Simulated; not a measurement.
# N2Ti2I2, r2SCAN: a self-consistent calculation at fixed positions

Program: an electronic-structure code (development build), plane waves with its own PAW datasets. The cell is a slab in vacuum. It was generated, and needn't be a real material.

## Input

Lengths are in Å, energies in eV and positions fractional. Keys for the starting density, mixing and convergence are left out.

```yaml
crystal:
  lattice:
    - [9.271152, 0.0, 0.0]
    - [0.009985, 4.056263, 0.0]
    - [0.0, 0.0, 11.541025]
  atoms:
    - { symbol: "N", position: [0.964929, 0.019634, 0.231423], spin: 0.0 }
    - { symbol: "N", position: [0.036548, 0.490153, 0.076867], spin: 0.0 }
    - { symbol: Ti, position: [0.08079, 0.981137, 0.069972], spin: 1.0 }
    - { symbol: Ti, position: [0.928083, 0.50191, 0.226267], spin: 1.0 }
    - { symbol: I, position: [0.316793, 0.014411, 0.227288], spin: 0.0 }
    - { symbol: I, position: [0.697688, 0.478293, 0.072381], spin: 0.0 }
kpoints:
  mp_grid: { grid: [2, 5, 1], shift: [0.0, 0.0, 0.0] }
magnetization:
  spin_polarized: true
scf:
  occupations: { method: fermi_dirac, width: 0.0494 }
hamiltonian:
  pseudopotentials: { kind: paw }
  xc: r2scan
basis:
  ecutwfc: 500
```

## Result

- Free energy: -20837.0653 eV per cell, -3472.8442 eV per atom (its zero depends on the PAW datasets)
- Energy extrapolated to zero smearing: -20837.0652 eV per cell
- Valence electrons: 68
- k-points at the start of the run: 6
- Spin: collinear, with every site's spin moment under 0.01 μB

Electrons near each atom are the smooth valence density's integral over a sphere (radii in Å: N 1.02, Ti 1.40, I 1.40). The spheres may overlap, only waves up to 11 Å⁻¹ are summed, and the values aren't ionic charges.

| Atom | Electrons |
|---|---|
| N 1 | 4.75 |
| N 2 | 4.81 |
| Ti 3 | 10.79 |
| Ti 4 | 11.01 |
| I 5 | 15.05 |
| I 6 | 15.08 |

Long-wave Fourier components of the smooth valence density, as the integral over the cell of the density times exp(-iG·r), in electrons:

| h k l | d, Å | Re | Im |
|---|---|---|---|
| 0 0 1 | 11.541 | 34.0 | -46.8 |
| 1 0 0 | 9.271 | 17.3 | -0.02 |
| 1 0 1 | 7.228 | 4.32 | -5.28 |
| 1 0 -1 | 7.228 | 13.8 | 18.3 |
| 0 0 2 | 5.771 | -10.2 | -31.6 |
| 1 0 2 | 4.899 | 1.75 | 3.21 |
| 1 0 -2 | 4.899 | -5.87 | 20.3 |
| 2 0 0 | 4.636 | -1.16 | 1.14 |
| 2 0 1 | 4.301 | 9.03 | -12.8 |
| 2 0 -1 | 4.301 | -12.1 | -12.8 |
| 0 1 0 | 4.056 | -0.04 | -2.50 |
| 0 0 3 | 3.847 | -5.49 | -1.81 |
| 0 1 1 | 3.827 | -8.12 | -5.26 |
| 0 1 -1 | 3.827 | -4.32 | 3.26 |

This state isn't known to be the ground state.
